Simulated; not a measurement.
# Cl8Ag2Au2Sb, a composed functional: a self-consistent calculation at fixed positions

Program: an electronic-structure code (development build), plane waves with its own PAW datasets. The cell is a crystal's, with a point defect. It was generated, and needn't be a real material.

## Input

Lengths are in Å, energies in eV and positions fractional. Keys for the starting density, mixing and convergence are left out.

```yaml
crystal:
  lattice:
    - [0.005912, 4.309172, -0.022186]
    - [3.22097, -2.179941, 5.854812]
    - [10.715743, 2.199002, -5.893171]
  atoms:
    - { symbol: Cl, position: [0.346623, 0.143547, 0.135891] }
    - { symbol: Cl, position: [0.789781, 0.356889, 0.363487] }
    - { symbol: Cl, position: [0.706543, 0.875685, 0.857828] }
    - { symbol: Cl, position: [0.203979, 0.618203, 0.639692] }
    - { symbol: Cl, position: [0.280986, 0.33386, 0.909432] }
    - { symbol: Cl, position: [0.324199, 0.184658, 0.586062] }
    - { symbol: Cl, position: [0.744671, 0.678284, 0.085561] }
    - { symbol: Cl, position: [0.701316, 0.807387, 0.400253] }
    - { symbol: Ag, position: [0.71984, 0.251891, 0.759872] }
    - { symbol: Ag, position: [0.261018, 0.758648, 0.244986] }
    - { symbol: Au, position: [0.954157, 0.002523, 0.006117] }
    - { symbol: Au, position: [0.475345, 0.50072, 0.493892] }
    - { symbol: Sb, position: [0.19671, 0.038161, 0.409208] }
kpoints:
  mp_grid: { grid: [5, 3, 2], shift: [0.5, 0.5, 0.0] }
magnetization:
  spin_polarized: false
scf:
  occupations: { method: methfessel_paxton, width: 0.0378 }
  lower_state_search: "off"
hamiltonian:
  pseudopotentials: { kind: paw }
  xc: { exchange: r2scan, correlation: pbe }
basis:
  ecutwfc: 500
```

## Result

- Free energy: -56701.0471 eV per cell, -4361.6190 eV per atom (its zero depends on the PAW datasets)
- Energy extrapolated to zero smearing: -56701.0471 eV per cell
- Valence electrons: 147
- k-points at the start of the run: 16
- Spin: not polarised

Electrons near each atom are the smooth valence density's integral over a sphere (radii in Å: Cl 1.28, Ag 1.40, Au 1.40, Sb 1.40). The spheres may overlap, only waves up to 11 Å⁻¹ are summed, and the values aren't ionic charges.

| Atom | Electrons |
|---|---|
| Cl 1 | 6.17 |
| Cl 2 | 6.30 |
| Cl 3 | 6.23 |
| Cl 4 | 6.31 |
| Cl 5 | 6.16 |
| Cl 6 | 6.31 |
| Cl 7 | 6.20 |
| Cl 8 | 6.46 |
| Ag 9 | 17.76 |
| Ag 10 | 17.80 |
| Au 11 | 17.75 |
| Au 12 | 18.10 |
| Sb 13 | 13.05 |

Long-wave Fourier components of the smooth valence density, as its integral over the cell times exp(-iG·r), in electrons:

| h k l | d, Å | Re | Im |
|---|---|---|---|
| 0 0 1 | 12.221 | -10.0 | -9.12 |
| 0 1 0 | 6.674 | 11.9 | -4.13 |
| 0 0 2 | 6.111 | 10.6 | 13.1 |
| 0 1 1 | 5.862 | 54.4 | -5.98 |
| 0 1 -1 | 5.852 | -5.40 | 10.2 |
| 0 1 2 | 4.511 | 7.70 | 6.15 |
| 0 1 -2 | 4.502 | -1.74 | -10.2 |
| 0 0 3 | 4.074 | -1.93 | -14.3 |
| 1 -1 1 | 4.057 | -6.72 | 5.67 |
| 1 -1 0 | 4.049 | 14.7 | -6.29 |
| 1 0 1 | 4.040 | -2.24 | 12.5 |
| 1 0 0 | 4.030 | -6.91 | -7.54 |
| 1 -1 2 | 3.679 | 59.0 | 9.69 |
| 1 0 2 | 3.667 | -6.23 | -0.71 |

This state isn't known to be the ground state.
